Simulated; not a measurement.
# As11Ag3, r2SCAN: a self-consistent calculation at fixed positions

Program: an electronic-structure code (development build), plane waves with its own PAW datasets. The cell is a known structure type with other elements put in, then strained and with its atoms displaced. It was generated, and needn't be a real material.

## Input

Lengths are in Å, energies in eV and positions fractional. Keys for the starting density, mixing and convergence are left out.

```yaml
crystal:
  lattice:
    - [6.864444, 3.983727, 0.125704]
    - [6.787956, -3.852124, 0.200962]
    - [3.204165, 0.089984, -6.208792]
  atoms:
    - { symbol: As, position: [0.729871, 0.235606, 0.52665] }
    - { symbol: As, position: [0.215173, 0.733444, 0.525974] }
    - { symbol: As, position: [0.371314, 0.958096, 0.286909] }
    - { symbol: As, position: [0.958702, 0.381102, 0.274131] }
    - { symbol: Ag, position: [0.691826, 0.714745, 0.014785] }
    - { symbol: As, position: [0.186986, 0.207888, 0.046703] }
    - { symbol: As, position: [0.654367, 0.202246, 0.26069] }
    - { symbol: As, position: [0.207982, 0.650115, 0.258008] }
    - { symbol: Ag, position: [0.418321, 0.404856, 0.818709] }
    - { symbol: Ag, position: [0.978391, 0.014883, 0.004134] }
    - { symbol: As, position: [0.388048, 0.063218, 0.530251] }
    - { symbol: As, position: [0.085586, 0.402839, 0.504395] }
    - { symbol: As, position: [0.494959, 0.517082, 0.062879] }
    - { symbol: As, position: [0.899812, 0.922877, 0.739507] }
kpoints:
  mp_grid: { grid: [3, 3, 3], shift: [0.5, 0.5, 0.0] }
magnetization:
  spin_polarized: false
scf:
  occupations: { method: fermi_dirac, width: 0.0385 }
  lower_state_search: "off"
hamiltonian:
  pseudopotentials: { kind: paw }
  xc: r2scan
basis:
  ecutwfc: 500
```

## Result

- Free energy: -76318.7762 eV per cell, -5451.3412 eV per atom (its zero depends on the PAW datasets)
- Energy extrapolated to zero smearing: -76318.7762 eV per cell
- Valence electrons: 222
- k-points at the start of the run: 14
- Spin: not polarised

Electrons near each atom are the smooth valence density's integral over a sphere (radii in Å: As 1.40, Ag 1.40). The spheres may overlap, only waves up to 11 Å⁻¹ are summed, and the values aren't ionic charges.

| Atom | Electrons |
|---|---|
| As 1 | 14.35 |
| As 2 | 14.36 |
| As 3 | 14.44 |
| As 4 | 14.55 |
| Ag 5 | 18.02 |
| As 6 | 14.45 |
| As 7 | 14.33 |
| As 8 | 14.67 |
| Ag 9 | 18.09 |
| Ag 10 | 18.04 |
| As 11 | 14.13 |
| As 12 | 14.18 |
| As 13 | 14.61 |
| As 14 | 14.21 |

Long-wave Fourier components of the smooth valence density, as its integral over the cell times exp(-iG·r), in electrons:

| h k l | d, Å | Re | Im |
|---|---|---|---|
| 1 0 0 | 6.631 | 0.69 | -18.7 |
| 0 1 0 | 6.579 | 1.57 | -20.5 |
| 0 0 1 | 6.283 | 6.01 | -28.0 |
| 1 1 0 | 6.141 | 21.9 | 9.28 |
| 1 1 1 | 5.852 | -21.5 | -1.10 |
| 1 0 1 | 5.273 | -13.8 | 17.9 |
| 0 1 1 | 5.136 | -9.67 | 18.3 |
| 0 1 -1 | 4.118 | 0.71 | 6.25 |
| 1 0 -1 | 4.076 | 2.65 | 16.5 |
| 1 -1 0 | 3.917 | 3.28 | 7.67 |
| 2 1 1 | 3.893 | 7.34 | -9.73 |
| 1 2 1 | 3.817 | 11.2 | -5.31 |
| 1 1 -1 | 3.664 | 34.8 | -17.2 |
| 2 1 0 | 3.641 | -6.25 | 8.75 |

This state isn't known to be the ground state.
